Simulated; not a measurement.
# Na4O8Rh4, a composed functional: a self-consistent calculation at fixed positions

Program: an electronic-structure code (development build), plane waves with its own PAW datasets. The cell is a slab in vacuum. It was generated, and needn't be a real material.

## Input

Lengths are in Å, energies in eV and positions fractional. Keys for the starting density, mixing and convergence are left out.

```yaml
crystal:
  lattice:
    - [3.082854, 0.0, 0.0]
    - [-0.010489, 6.292581, 0.0]
    - [0.0, 0.0, 23.85655295]
  atoms:
    - { symbol: Na, position: [0.747703, 0.879515, 0.36286891] }
    - { symbol: Na, position: [0.248661, 0.63224, 0.45627908] }
    - { symbol: Na, position: [0.774044, 0.388711, 0.54427595] }
    - { symbol: Na, position: [0.254701, 0.143183, 0.63790766] }
    - { symbol: O, position: [0.229684, 0.595282, 0.35629624] }
    - { symbol: O, position: [0.73189, 0.352422, 0.44843743] }
    - { symbol: O, position: [0.233848, 0.093963, 0.54067569] }
    - { symbol: O, position: [0.742994, 0.85636, 0.6347638] }
    - { symbol: O, position: [0.273944, 0.158913, 0.36827752] }
    - { symbol: O, position: [0.77786, 0.915821, 0.45813753] }
    - { symbol: O, position: [0.22293, 0.676788, 0.55076017] }
    - { symbol: O, position: [0.754868, 0.427762, 0.64370377] }
    - { symbol: Rh, position: [0.75491, 0.384997, 0.3626372] }
    - { symbol: Rh, position: [0.254294, 0.128409, 0.45428442] }
    - { symbol: Rh, position: [0.74885, 0.887981, 0.54553083] }
    - { symbol: Rh, position: [0.260159, 0.641377, 0.64154001] }
kpoints:
  mp_grid: { grid: [6, 3, 1], shift: [0.0, 0.5, 0.0] }
magnetization:
  spin_polarized: false
scf:
  occupations: { method: fermi_dirac }
  lower_state_search: "off"
hamiltonian:
  pseudopotentials: { kind: paw }
  xc: { exchange: { b88: 0.35, pbe: 0.65 }, correlation: pbe }
efield:
  axis: 3
  dipole_correction: true
basis:
  ecutwfc: 420
```

## Result

- Free energy: -36122.1265 eV per cell, -2257.6329 eV per atom (its zero depends on the PAW datasets)
- Energy extrapolated to zero smearing: -36122.0313 eV per cell
- Valence electrons: 152
- k-points at the start of the run: 10
- Spin: not polarised

Electrons near each atom are the smooth valence density's integral over a sphere (radii in Å: Na 1.40, O 0.95, Rh 1.40). The spheres may overlap, only waves up to 11 Å⁻¹ are summed, and the values aren't ionic charges.

| Atom | Electrons |
|---|---|
| Na 1 | 8.46 |
| Na 2 | 8.56 |
| Na 3 | 8.52 |
| Na 4 | 8.42 |
| O 5 | 5.62 |
| O 6 | 5.65 |
| O 7 | 5.72 |
| O 8 | 5.64 |
| O 9 | 5.65 |
| O 10 | 5.69 |
| O 11 | 5.66 |
| O 12 | 5.62 |
| Rh 13 | 16.42 |
| Rh 14 | 16.66 |
| Rh 15 | 16.72 |
| Rh 16 | 16.37 |

Long-wave Fourier components of the smooth valence density, as its integral over the cell times exp(-iG·r), in electrons:

| h k l | d, Å | Re | Im |
|---|---|---|---|
| 0 0 1 | 23.857 | -121 | 0.33 |
| 0 0 2 | 11.928 | 49.5 | 0.30 |
| 0 0 3 | 7.952 | 15.0 | -1.58 |
| 0 1 0 | 6.293 | 0.73 | 1.25 |
| 0 1 1 | 6.085 | -19.3 | 0.39 |
| 0 1 -1 | 6.085 | 8.50 | -1.34 |
| 0 0 4 | 5.964 | -36.0 | 2.13 |
| 0 1 2 | 5.566 | 35.3 | -2.50 |
| 0 1 -2 | 5.566 | -5.16 | 0.46 |
| 0 1 3 | 4.934 | -37.1 | 3.24 |
| 0 1 -3 | 4.934 | -3.54 | 0.03 |
| 0 0 5 | 4.771 | 13.3 | -0.95 |
| 0 1 4 | 4.329 | 23.8 | -1.73 |
| 0 1 -4 | 4.329 | 7.47 | 0.53 |

This state isn't known to be the ground state.
